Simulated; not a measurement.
# Sn4Ni3Pd4, r2SCAN: a self-consistent calculation at fixed positions

Program: an electronic-structure code (development build), plane waves with its own PAW datasets. The cell is a crystal's, with a point defect. It was generated, and needn't be a real material.

## Input

Lengths are in Å, energies in eV and positions fractional. Keys for the starting density, mixing and convergence are left out.

```yaml
crystal:
  lattice:
    - [6.47669, -0.110783, -0.01439]
    - [-0.069063, 4.203185, 0.01513]
    - [-0.015479, 0.026107, 7.192463]
  atoms:
    - { symbol: Sn, position: [0.32193, 0.23714, 0.426049] }
    - { symbol: Sn, position: [0.182185, 0.742895, 0.904374] }
    - { symbol: Sn, position: [0.820703, 0.266659, 0.10386] }
    - { symbol: Sn, position: [0.722932, 0.758247, 0.578155] }
    - { symbol: Ni, position: [0.193559, 0.229006, 0.074717] }
    - { symbol: Ni, position: [0.309771, 0.700353, 0.585663] }
    - { symbol: Ni, position: [0.697404, 0.280835, 0.440992] }
    - { symbol: Pd, position: [0.014541, 0.255635, 0.706907] }
    - { symbol: Pd, position: [0.491903, 0.746912, 0.216448] }
    - { symbol: Pd, position: [0.480492, 0.255461, 0.781632] }
    - { symbol: Pd, position: [0.004814, 0.768558, 0.313769] }
kpoints:
  mp_grid: { grid: [3, 4, 3], shift: [0.5, 0.5, 0.0] }
magnetization:
  spin_polarized: false
scf:
  occupations: { method: fermi_dirac, width: 0.0281 }
  lower_state_search: "off"
hamiltonian:
  pseudopotentials: { kind: paw }
  xc: r2scan
basis:
  ecutwfc: 500
```

## Result

- Free energy: -69634.6887 eV per cell, -6330.4262 eV per atom (its zero depends on the PAW datasets)
- Energy extrapolated to zero smearing: -69634.6871 eV per cell
- Valence electrons: 182
- k-points at the start of the run: 18
- Spin: not polarised

Electrons near each atom are the smooth valence density's integral over a sphere (radii in Å: Sn 1.40, Ni 1.38, Pd 1.40). The spheres may overlap, only waves up to 11 Å⁻¹ are summed, and the values aren't ionic charges.

| Atom | Electrons |
|---|---|
| Sn 1 | 12.57 |
| Sn 2 | 12.43 |
| Sn 3 | 12.24 |
| Sn 4 | 12.49 |
| Ni 5 | 17.85 |
| Ni 6 | 18.00 |
| Ni 7 | 18.06 |
| Pd 8 | 17.24 |
| Pd 9 | 17.15 |
| Pd 10 | 17.20 |
| Pd 11 | 17.25 |

Long-wave Fourier components of the smooth valence density, as its integral over the cell times exp(-iG·r), in electrons:

| h k l | d, Å | Re | Im |
|---|---|---|---|
| 0 0 1 | 7.192 | -21.5 | -4.62 |
| 1 0 0 | 6.474 | -2.87 | -19.4 |
| 1 0 -1 | 4.822 | 1.82 | -13.7 |
| 1 0 1 | 4.802 | 22.7 | -17.8 |
| 0 1 0 | 4.201 | -5.51 | -15.9 |
| 0 1 1 | 3.639 | 17.7 | -16.7 |
| 0 1 -1 | 3.616 | -6.71 | -8.63 |
| 0 0 2 | 3.596 | -1.54 | -13.1 |
| 1 -1 0 | 3.579 | -6.55 | 2.39 |
| 1 1 0 | 3.471 | 14.5 | -4.21 |
| 2 0 0 | 3.237 | -8.10 | -2.91 |
| 1 -1 -1 | 3.215 | 9.91 | 9.66 |
| 1 -1 1 | 3.194 | 1.44 | 0.84 |
| 1 0 -2 | 3.149 | 3.01 | 0.00 |

This state isn't known to be the ground state.
